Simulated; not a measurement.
# Si2SmAg2, PBE: a self-consistent calculation at fixed positions

Program: an electronic-structure code (development build), plane waves with its own PAW datasets. The cell is strained, with displaced atoms. It was generated, and needn't be a real material.

## Input

Lengths are in Å, energies in eV and positions fractional. Keys for the starting density, mixing and convergence are left out.

```yaml
crystal:
  lattice:
    - [-0.057681, 4.005155, -0.01508]
    - [4.213675, -0.057681, -0.041554]
    - [2.131272, 1.99307, -5.40293]
  atoms:
    - { symbol: Si, position: [0.409811, 0.389907, 0.229018] }
    - { symbol: Si, position: [0.637584, 0.616591, 0.728731] }
    - { symbol: Sm, position: [0.913668, 0.107208, 0.999053] }
    - { symbol: Ag, position: [0.696226, 0.205868, 0.528079] }
    - { symbol: Ag, position: [0.226457, 0.794651, 0.528998] }
kpoints:
  mp_grid: { grid: [5, 5, 4], shift: [0.0, 0.5, 0.5] }
magnetization:
  spin_polarized: false
scf:
  occupations: { method: fermi_dirac }
  lower_state_search: "off"
hamiltonian:
  pseudopotentials: { kind: paw }
  xc: pbe
basis:
  ecutwfc: 420
```

## Result

- Free energy: -24692.4307 eV per cell, -4938.4861 eV per atom (its zero depends on the PAW datasets)
- Energy extrapolated to zero smearing: -24692.0647 eV per cell
- Valence electrons: 62
- k-points at the start of the run: 50
- Spin: not polarised

Electrons near each atom are the smooth valence density's integral over a sphere (radii in Å: Si 1.40, Sm 1.40, Ag 1.40). The spheres may overlap, only waves up to 11 Å⁻¹ are summed, and the values aren't ionic charges.

| Atom | Electrons |
|---|---|
| Si 1 | 3.50 |
| Si 2 | 3.98 |
| Sm 3 | 13.81 |
| Ag 4 | 18.55 |
| Ag 5 | 18.60 |

Long-wave Fourier components of the smooth valence density, as the integral over the cell of the density times exp(-iG·r), in electrons:

| h k l | d, Å | Re | Im |
|---|---|---|---|
| 0 0 1 | 5.374 | -19.7 | 5.98 |
| 0 1 1 | 3.948 | -2.16 | -5.60 |
| 0 1 0 | 3.895 | 13.6 | -6.73 |
| 1 0 1 | 3.762 | 9.37 | 5.75 |
| 1 0 0 | 3.743 | 3.59 | 5.21 |
| 1 -1 0 | 2.944 | -18.8 | 1.66 |
| 1 1 1 | 2.862 | -12.6 | -2.52 |
| 0 1 2 | 2.756 | 13.6 | -6.94 |
| 0 1 -1 | 2.702 | 0.75 | -6.16 |
| 0 0 2 | 2.687 | 27.7 | -8.45 |
| 1 0 2 | 2.680 | 5.31 | 4.46 |
| 1 0 -1 | 2.659 | 9.30 | 4.50 |
| 1 -1 -1 | 2.591 | 22.5 | 15.8 |
| 1 -1 1 | 2.573 | 24.2 | 8.24 |

This state isn't known to be the ground state. Spin polarisation was switched off, and a magnetic state may lie much lower.
